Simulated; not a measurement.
# Pt4Er2, PBE: a self-consistent calculation at fixed positions

Program: an electronic-structure code (development build), plane waves with its own PAW datasets. The cell is a known structure type with other elements put in, then strained and with its atoms displaced. It was generated, and needn't be a real material.

## Input

Lengths are in Å, energies in eV and positions fractional. Keys for the starting density, mixing and convergence are left out.

```yaml
crystal:
  lattice:
    - [-0.004342, 3.677408, 3.675374]
    - [3.717268, -0.005731, 3.676764]
    - [3.770641, 3.73217, -0.059104]
  atoms:
    - { symbol: Pt, position: [0.627479, 0.635955, 0.602872] }
    - { symbol: Pt, position: [0.086289, 0.594361, 0.715497] }
    - { symbol: Pt, position: [0.612, 0.622119, 0.157281] }
    - { symbol: Pt, position: [0.652609, 0.11654, 0.626538] }
    - { symbol: Er, position: [0.99968, 0.017135, 0.007455] }
    - { symbol: Er, position: [0.185569, 0.276254, 0.284995] }
kpoints:
  mp_grid: { grid: [4, 4, 4], shift: [0.0, 0.0, 0.0] }
magnetization:
  spin_polarized: false
scf:
  occupations: { method: fermi_dirac }
  lower_state_search: "off"
hamiltonian:
  pseudopotentials: { kind: paw }
  xc: pbe
basis:
  ecutwfc: 420
```

## Result

- Free energy: -74268.6606 eV per cell, -12378.1101 eV per atom (its zero depends on the PAW datasets)
- Energy extrapolated to zero smearing: -74268.0847 eV per cell
- Valence electrons: 116
- k-points at the start of the run: 36
- Spin: not polarised

Electrons near each atom are the smooth valence density's integral over a sphere (radii in Å: Pt 1.40, Er 1.40). The spheres may overlap, only waves up to 11 Å⁻¹ are summed, and the values aren't ionic charges.

| Atom | Electrons |
|---|---|
| Pt 1 | 17.36 |
| Pt 2 | 17.39 |
| Pt 3 | 17.40 |
| Pt 4 | 17.34 |
| Er 5 | 20.18 |
| Er 6 | 20.25 |

Long-wave Fourier components of the smooth valence density, as its integral over the cell times exp(-iG·r), in electrons:

| h k l | d, Å | Re | Im |
|---|---|---|---|
| 0 0 1 | 4.359 | -2.55 | 2.41 |
| 0 1 0 | 4.277 | -5.82 | -0.58 |
| 1 0 0 | 4.275 | 8.07 | 7.14 |
| 1 1 1 | 4.268 | -6.63 | -0.48 |
| 0 1 1 | 3.745 | -1.02 | 4.36 |
| 1 0 1 | 3.707 | 5.17 | -4.25 |
| 1 1 0 | 3.705 | -3.31 | -6.83 |
| 1 0 -1 | 2.654 | 27.2 | -4.27 |
| 1 1 2 | 2.652 | 24.3 | -11.7 |
| 0 1 -1 | 2.642 | 23.8 | 1.83 |
| 1 -1 0 | 2.618 | 24.3 | 11.4 |
| 1 2 1 | 2.614 | 25.6 | -4.66 |
| 2 1 1 | 2.600 | 24.4 | -0.93 |
| 0 1 2 | 2.275 | 32.0 | 9.95 |

This state isn't known to be the ground state.
